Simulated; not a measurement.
# Zr2Ir4, a composed functional: a self-consistent calculation at fixed positions

Program: an electronic-structure code (development build), plane waves with its own PAW datasets. The cell is strained, with displaced atoms. It was generated, and needn't be a real material.

## Input

Lengths are in Å, energies in eV and positions fractional. Keys for the starting density, mixing and convergence are left out.

```yaml
crystal:
  lattice:
    - [0.002551, 3.581116, 3.582817]
    - [3.584855, 0.004219, 3.58115]
    - [3.593496, 3.588089, -0.004422]
  atoms:
    - { symbol: Zr, position: [0.020559, 0.999295, 0.997743], spin: 0.0 }
    - { symbol: Zr, position: [0.241216, 0.261976, 0.247123], spin: 0.0 }
    - { symbol: Ir, position: [0.620772, 0.639078, 0.635972], spin: 1.0 }
    - { symbol: Ir, position: [0.109682, 0.645144, 0.617909], spin: 1.0 }
    - { symbol: Ir, position: [0.628972, 0.644017, 0.097492], spin: 1.0 }
    - { symbol: Ir, position: [0.643761, 0.091184, 0.663502], spin: 1.0 }
kpoints:
  mp_grid: { grid: [3, 3, 3], shift: [0, 0, 0] }
magnetization:
  spin_polarized: true
scf:
  occupations: { method: fermi_dirac }
hamiltonian:
  pseudopotentials: { kind: paw }
  xc:
    exchange: pbe
    correlation: pbe
    exx: { coeff: 0.255, omega: 0.336 }
basis:
  ecutwfc: 420
```

## Result

The hybrid ran on the mesh above. Its free energy and density were then corrected to a 4×4×4 mesh, by adding the change that a PBE run showed between the two meshes.

- Free energy: -56122.5385 eV per cell, -9353.7564 eV per atom (its zero depends on the PAW datasets)
- Valence electrons: 92
- k-points at the start of the run: 14
- Spin: collinear, with every site's spin moment under 0.01 μB

Electrons near each atom are the smooth valence density's integral over a sphere (radii in Å: Zr 1.40, Ir 1.40). The spheres may overlap, only waves up to 11 Å⁻¹ are summed, and the values aren't ionic charges.

| Atom | Electrons |
|---|---|
| Zr 1 | 10.16 |
| Zr 2 | 10.11 |
| Ir 3 | 16.68 |
| Ir 4 | 16.72 |
| Ir 5 | 16.83 |
| Ir 6 | 16.87 |

Long-wave Fourier components of the smooth valence density, as its integral over the cell times exp(-iG·r), in electrons:

| h k l | d, Å | Re | Im |
|---|---|---|---|
| 0 0 1 | 4.147 | -5.75 | 13.8 |
| 1 1 1 | 4.140 | -9.72 | -11.0 |
| 1 0 0 | 4.136 | -7.64 | 10.8 |
| 0 1 0 | 4.134 | -5.72 | 14.9 |
| 0 1 1 | 3.588 | -3.05 | 0.69 |
| 1 1 0 | 3.584 | -3.19 | -0.67 |
| 1 0 1 | 3.583 | -7.96 | -0.83 |
| 1 1 2 | 2.539 | 8.96 | -3.04 |
| 1 0 -1 | 2.538 | 9.29 | 2.52 |
| 0 1 -1 | 2.535 | 10.3 | -3.31 |
| 1 2 1 | 2.534 | 9.33 | -1.26 |
| 2 1 1 | 2.533 | 8.90 | -3.06 |
| 1 -1 0 | 2.531 | 9.71 | 2.56 |
| 0 1 2 | 2.166 | 11.9 | 14.0 |

This state isn't known to be the ground state.
